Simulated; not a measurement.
# H6Al4Hf3, r2SCAN: a self-consistent calculation at fixed positions

Program: an electronic-structure code (development build), plane waves with its own PAW datasets. The cell is a known structure type with other elements put in, then strained and with its atoms displaced. It was generated, and needn't be a real material.

## Input

Lengths are in Å, energies in eV and positions fractional. Keys for the starting density, mixing and convergence are left out.

```yaml
crystal:
  lattice:
    - [1.594728, 2.924005, 0.02855]
    - [-1.628029, 2.943232, -0.041947]
    - [0.357962, -1.993808, 16.372671]
  atoms:
    - { symbol: H, position: [0.980715, 0.043862, 0.995026] }
    - { symbol: Al, position: [0.52225, 0.504579, 0.604868] }
    - { symbol: H, position: [0.42053, 0.363714, 0.165874] }
    - { symbol: Hf, position: [0.872501, 0.941971, 0.750347] }
    - { symbol: H, position: [0.228993, 0.215604, 0.660659] }
    - { symbol: Al, position: [0.481014, 0.421652, 0.341447] }
    - { symbol: H, position: [0.649008, 0.58512, 0.82525] }
    - { symbol: H, position: [0.507701, 0.477977, 0.493473] }
    - { symbol: Al, position: [0.055088, 0.068117, 0.219226] }
    - { symbol: H, position: [0.111047, 0.10817, 0.332684] }
    - { symbol: Al, position: [0.162315, 0.151731, 0.460269] }
    - { symbol: Hf, position: [0.28885, 0.264195, 0.909775] }
    - { symbol: Hf, position: [0.74919, 0.691341, 0.081508] }
kpoints:
  mp_grid: { grid: [6, 6, 2], shift: [0.0, 0.0, 0.5] }
magnetization:
  spin_polarized: false
scf:
  occupations: { method: fermi_dirac }
  lower_state_search: "off"
hamiltonian:
  pseudopotentials: { kind: paw }
  xc: r2scan
basis:
  ecutwfc: 500
```

## Result

- Free energy: -49454.5745 eV per cell, -3804.1980 eV per atom (its zero depends on the PAW datasets)
- Energy extrapolated to zero smearing: -49454.4800 eV per cell
- Valence electrons: 96
- k-points at the start of the run: 36
- Spin: not polarised

Electrons near each atom are the smooth valence density's integral over a sphere (radii in Å: H 0.66, Al 1.40, Hf 1.40). The spheres may overlap, only waves up to 11 Å⁻¹ are summed, and the values aren't ionic charges.

| Atom | Electrons |
|---|---|
| H 1 | 0.63 |
| Al 2 | 2.03 |
| H 3 | 0.64 |
| Hf 4 | 23.94 |
| H 5 | 0.62 |
| Al 6 | 2.28 |
| H 7 | 0.66 |
| H 8 | 0.68 |
| Al 9 | 2.21 |
| H 10 | 0.71 |
| Al 11 | 2.11 |
| Hf 12 | 23.89 |
| Hf 13 | 23.92 |

Long-wave Fourier components of the smooth valence density, as its integral over the cell times exp(-iG·r), in electrons:

| h k l | d, Å | Re | Im |
|---|---|---|---|
| 0 0 1 | 16.357 | 37.8 | 22.6 |
| 0 0 2 | 8.178 | -1.92 | 1.53 |
| 0 0 3 | 5.452 | -2.10 | -21.2 |
| 0 0 4 | 4.089 | -2.40 | -2.21 |
| 0 0 5 | 3.271 | -31.5 | 13.3 |
| 1 1 -1 | 2.929 | -6.31 | -4.98 |
| 1 1 0 | 2.911 | -23.3 | 13.7 |
| 1 1 -2 | 2.856 | -11.5 | -15.5 |
| 0 1 -1 | 2.831 | -15.4 | -16.8 |
| 0 1 0 | 2.826 | 7.60 | 2.82 |
| 1 0 0 | 2.811 | 6.92 | 11.4 |
| 1 1 1 | 2.807 | -47.2 | 4.55 |
| 1 0 -1 | 2.780 | -6.65 | -7.21 |
| 1 0 1 | 2.760 | 1.53 | 10.6 |

This state isn't known to be the ground state.
